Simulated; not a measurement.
# Ga2Pd2, a composed functional: a self-consistent calculation at fixed positions

Program: an electronic-structure code (development build), plane waves with its own PAW datasets. The cell is a known structure type with other elements put in, then strained and with its atoms displaced. It was generated, and needn't be a real material.

## Input

Lengths are in Å, energies in eV and positions fractional. Keys for the starting density, mixing and convergence are left out.

```yaml
crystal:
  lattice:
    - [4.032482, 0.032956, 0.01543]
    - [-1.9877, 3.510957, 0.006333]
    - [0.019296, 0.020286, 5.140862]
  atoms:
    - { symbol: Ga, position: [0.345327, 0.698893, 0.263489] }
    - { symbol: Ga, position: [0.763518, 0.371023, 0.795445] }
    - { symbol: Pd, position: [0.954351, 0.047677, 0.9697] }
    - { symbol: Pd, position: [0.953621, 0.893069, 0.482351] }
kpoints:
  mp_grid: { grid: [3, 3, 2], shift: [0, 0, 0] }
magnetization:
  spin_polarized: false
scf:
  occupations: { method: fermi_dirac }
hamiltonian:
  pseudopotentials: { kind: paw }
  xc:
    exchange: pbe
    correlation: pbe
    exx: { coeff: 0.437, omega: 0.16 }
basis:
  ecutwfc: 420
```

## Result

The hybrid ran on the mesh above. Its free energy and density were then corrected to a 5×5×4 mesh, by adding the change that a PBE run showed between the two meshes.

- Free energy: -21522.6468 eV per cell, -5380.6617 eV per atom (its zero depends on the PAW datasets)
- Valence electrons: 62
- k-points at the start of the run: 10
- Spin: not polarised

Electrons near each atom are the smooth valence density's integral over a sphere (radii in Å: Ga 1.40, Pd 1.40). The spheres may overlap, only waves up to 11 Å⁻¹ are summed, and the values aren't ionic charges.

| Atom | Electrons |
|---|---|
| Ga 1 | 11.96 |
| Ga 2 | 12.55 |
| Pd 3 | 17.83 |
| Pd 4 | 17.55 |

Long-wave Fourier components of the smooth valence density, as the integral over the cell of the density times exp(-iG·r), in electrons:

| h k l | d, Å | Re | Im |
|---|---|---|---|
| 0 0 1 | 5.141 | 2.03 | 0.81 |
| 0 1 0 | 3.527 | 12.9 | 6.52 |
| 1 0 0 | 3.525 | 20.4 | 9.24 |
| 1 -1 0 | 3.476 | 9.36 | 4.08 |
| 1 0 1 | 2.922 | -15.5 | 9.67 |
| 0 1 1 | 2.919 | 16.4 | -15.0 |
| 0 1 -1 | 2.898 | -15.6 | -11.0 |
| 1 0 -1 | 2.893 | 16.5 | -3.51 |
| 1 -1 1 | 2.883 | 7.83 | 7.65 |
| 1 -1 -1 | 2.876 | -13.3 | 8.95 |
| 0 0 2 | 2.570 | 4.11 | 12.0 |
| 1 0 2 | 2.087 | 13.7 | 8.30 |
| 0 1 2 | 2.085 | 20.9 | 1.43 |
| 0 1 -2 | 2.070 | 17.8 | -0.90 |

This state isn't known to be the ground state.
